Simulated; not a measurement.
# La2In2As2O2, a composed functional: a self-consistent calculation at fixed positions

Program: an electronic-structure code (development build), plane waves with its own PAW datasets. The cell is a known structure type with other elements put in, at an estimated volume. It was generated, and needn't be a real material.

## Input

Lengths are in Å, energies in eV and positions fractional. Keys for the starting density, mixing and convergence are left out.

```yaml
crystal:
  lattice:
    - [4.23583, 0.0, 0.0]
    - [0.0, 4.23583, 0.0]
    - [0.0, 0.0, 9.175203]
  atoms:
    - { symbol: La, position: [0.25, 0.25, 0.14154] }
    - { symbol: La, position: [0.75, 0.75, 0.85846] }
    - { symbol: In, position: [0.75, 0.25, 0.5] }
    - { symbol: In, position: [0.25, 0.75, 0.5] }
    - { symbol: As, position: [0.25, 0.25, 0.6512] }
    - { symbol: As, position: [0.75, 0.75, 0.3488] }
    - { symbol: O, position: [0.75, 0.25, 0.0] }
    - { symbol: O, position: [0.25, 0.75, 0.0] }
kpoints:
  mp_grid: { grid: [4, 4, 2], shift: [0.0, 0.0, 0.0] }
magnetization:
  spin_polarized: false
scf:
  occupations: { method: fermi_dirac }
  lower_state_search: "off"
hamiltonian:
  pseudopotentials: { kind: paw }
  xc: { exchange: r2scan, correlation: pbe }
basis:
  ecutwfc: 500
```

## Result

- Free energy: -34623.6346 eV per cell, -4327.9543 eV per atom (its zero depends on the PAW datasets)
- Energy extrapolated to zero smearing: -34623.5956 eV per cell
- Valence electrons: 90
- k-points at the start of the run: 12
- Spin: not polarised

Electrons near each atom are the smooth valence density's integral over a sphere (radii in Å: La 1.40, In 1.40, As 1.40, O 0.95). The spheres may overlap, only waves up to 11 Å⁻¹ are summed, and the values aren't ionic charges.

| Atom | Electrons |
|---|---|
| La 1 | 8.11 |
| La 2 | 8.11 |
| In 3 | 11.86 |
| In 4 | 11.86 |
| As 5 | 14.46 |
| As 6 | 14.46 |
| O 7 | 5.68 |
| O 8 | 5.68 |

Long-wave Fourier components of the smooth valence density, as its integral over the cell times exp(-iG·r), in electrons:

| h k l | d, Å | Re | Im |
|---|---|---|---|
| 0 0 1 | 9.175 | -16.9 | 0.00 |
| 0 0 2 | 4.588 | 20.1 | 0.00 |
| 0 1 1 | 3.846 | 10.3 | 0.00 |
| 0 1 -1 | 3.846 | -10.3 | 0.00 |
| 1 0 1 | 3.846 | 10.3 | 0.00 |
| 1 0 -1 | 3.846 | -10.3 | 0.00 |
| 0 1 2 | 3.112 | -27.9 | 0.00 |
| 0 1 -2 | 3.112 | 27.9 | 0.00 |
| 1 0 2 | 3.112 | -27.9 | 0.00 |
| 1 0 -2 | 3.112 | 27.9 | 0.00 |
| 0 0 3 | 3.058 | 6.29 | 0.00 |
| 1 1 0 | 2.995 | -3.81 | 0.00 |
| 1 -1 0 | 2.995 | 3.81 | 0.00 |
| 1 1 1 | 2.847 | 1.16 | 0.00 |

This state isn't known to be the ground state.
